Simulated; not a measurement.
# C8Sc6Ir2, PBE: a self-consistent calculation at fixed positions

Program: an electronic-structure code (development build), plane waves with its own PAW datasets. The cell is strained, with displaced atoms. It was generated, and needn't be a real material.

## Input

Lengths are in Å, energies in eV and positions fractional. Keys for the starting density, mixing and convergence are left out.

```yaml
crystal:
  lattice:
    - [5.683617, 0.0049, 0.00504]
    - [2.836453, -6.182318, -0.002528]
    - [1.49962, -0.003156, -5.481087]
  atoms:
    - { symbol: C, position: [0.294755, 0.262776, 0.893474] }
    - { symbol: C, position: [0.446403, 0.250884, 0.070099] }
    - { symbol: C, position: [0.680354, 0.744424, 0.098793] }
    - { symbol: C, position: [0.546493, 0.754575, 0.927838] }
    - { symbol: C, position: [0.073999, 0.720845, 0.395121] }
    - { symbol: C, position: [0.216359, 0.753801, 0.613907] }
    - { symbol: C, position: [0.964549, 0.260798, 0.578174] }
    - { symbol: C, position: [0.790224, 0.282557, 0.405991] }
    - { symbol: Sc, position: [0.188146, 0.629007, 0.00549] }
    - { symbol: Sc, position: [0.811898, 0.377535, 0.97998] }
    - { symbol: Sc, position: [0.267768, 0.40443, 0.514094] }
    - { symbol: Sc, position: [0.715268, 0.638075, 0.492052] }
    - { symbol: Sc, position: [0.749488, 0.018117, 0.783144] }
    - { symbol: Sc, position: [0.256053, 0.977487, 0.243511] }
    - { symbol: Ir, position: [0.240727, 0.983635, 0.744465] }
    - { symbol: Ir, position: [0.717765, 0.00234, 0.280933] }
kpoints:
  mp_grid: { grid: [4, 3, 4], shift: [0.0, 0.0, 0.0] }
magnetization:
  spin_polarized: false
scf:
  occupations: { method: fermi_dirac }
  lower_state_search: "off"
hamiltonian:
  pseudopotentials: { kind: paw }
  xc: pbe
basis:
  ecutwfc: 420
```

## Result

- Free energy: -38697.9869 eV per cell, -2418.6242 eV per atom (its zero depends on the PAW datasets)
- Energy extrapolated to zero smearing: -38697.9042 eV per cell
- Valence electrons: 132
- k-points at the start of the run: 26
- Spin: not polarised

Electrons near each atom are the smooth valence density's integral over a sphere (radii in Å: C 1.06, Sc 1.40, Ir 1.40). The spheres may overlap, only waves up to 11 Å⁻¹ are summed, and the values aren't ionic charges.

| Atom | Electrons |
|---|---|
| C 1 | 4.03 |
| C 2 | 4.06 |
| C 3 | 4.24 |
| C 4 | 4.25 |
| C 5 | 3.89 |
| C 6 | 4.04 |
| C 7 | 4.02 |
| C 8 | 3.86 |
| Sc 9 | 9.89 |
| Sc 10 | 9.77 |
| Sc 11 | 9.95 |
| Sc 12 | 9.94 |
| Sc 13 | 9.92 |
| Sc 14 | 9.94 |
| Ir 15 | 16.49 |
| Ir 16 | 16.13 |

Long-wave Fourier components of the smooth valence density, as its integral over the cell times exp(-iG·r), in electrons:

| h k l | d, Å | Re | Im |
|---|---|---|---|
| 0 1 0 | 6.185 | 19.3 | 3.75 |
| 0 0 1 | 5.482 | -0.59 | 1.22 |
| 1 0 0 | 5.017 | 0.52 | -1.56 |
| 1 1 0 | 5.009 | -1.53 | -0.69 |
| 1 0 1 | 4.243 | 10.6 | 3.28 |
| 1 1 1 | 4.242 | 16.4 | 3.91 |
| 0 1 1 | 4.106 | 3.34 | -1.20 |
| 0 1 -1 | 4.099 | -2.30 | -0.66 |
| 1 0 -1 | 3.325 | -15.0 | -3.59 |
| 1 1 -1 | 3.321 | -7.09 | -4.46 |
| 1 -1 0 | 3.299 | -7.95 | 2.10 |
| 1 2 0 | 3.292 | 4.46 | -1.44 |
| 0 2 0 | 3.092 | 15.2 | 2.69 |
| 1 -1 1 | 3.046 | -7.17 | -0.18 |

This state isn't known to be the ground state.
